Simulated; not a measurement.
# BaTe, a composed functional: a self-consistent calculation at fixed positions

Program: an electronic-structure code (development build), plane waves with its own PAW datasets. The cell is strained, with displaced atoms. It was generated, and needn't be a real material.

## Input

Lengths are in Å, energies in eV and positions fractional. Keys for the starting density, mixing and convergence are left out.

```yaml
crystal:
  lattice:
    - [-0.060782, 3.56081, 3.574127]
    - [3.575839, -0.048122, 3.561467]
    - [3.573093, 3.545404, -0.045375]
  atoms:
    - { symbol: Ba, position: [0.990067, 0.989996, 0.953912] }
    - { symbol: Te, position: [0.436518, 0.571783, 0.463247] }
kpoints:
  mp_grid: { grid: [4, 4, 4], shift: [0.5, 0.5, 0.5] }
magnetization:
  spin_polarized: false
scf:
  occupations: { method: fermi_dirac, width: 0.0425 }
  lower_state_search: "off"
hamiltonian:
  pseudopotentials: { kind: paw }
  xc: { exchange: { slater: 0.29, pbe: 0.71 }, correlation: pbe }
basis:
  ecutwfc: 420
```

## Result

- Free energy: -12803.4533 eV per cell, -6401.7266 eV per atom (its zero depends on the PAW datasets)
- Energy extrapolated to zero smearing: -12803.4533 eV per cell
- Valence electrons: 26
- k-points at the start of the run: 32
- Spin: not polarised

Electrons near each atom are the smooth valence density's integral over a sphere (radii in Å: Ba 1.40, Te 1.40). The spheres may overlap, only waves up to 11 Å⁻¹ are summed, and the values aren't ionic charges.

| Atom | Electrons |
|---|---|
| Ba 1 | 7.32 |
| Te 2 | 14.16 |

Long-wave Fourier components of the smooth valence density, as its integral over the cell times exp(-iG·r), in electrons:

| h k l | d, Å | Re | Im |
|---|---|---|---|
| 1 0 0 | 4.180 | -5.66 | -4.34 |
| 0 1 0 | 4.161 | -5.40 | 5.57 |
| 0 0 1 | 4.156 | -6.50 | -1.20 |
| 1 1 1 | 4.087 | -6.82 | 0.03 |
| 0 1 1 | 3.604 | 14.9 | -0.84 |
| 1 1 0 | 3.590 | 15.3 | -0.01 |
| 1 0 1 | 3.577 | 13.0 | 7.96 |
| 1 0 -1 | 2.564 | 10.3 | 0.79 |
| 1 -1 0 | 2.562 | 7.71 | 6.01 |
| 0 1 -1 | 2.546 | 8.51 | -5.55 |
| 1 2 1 | 2.523 | 9.66 | -1.04 |
| 2 1 1 | 2.522 | 8.67 | 5.37 |
| 1 1 2 | 2.516 | 8.95 | 4.62 |
| 1 -1 -1 | 2.190 | -3.94 | -4.28 |

This state isn't known to be the ground state.
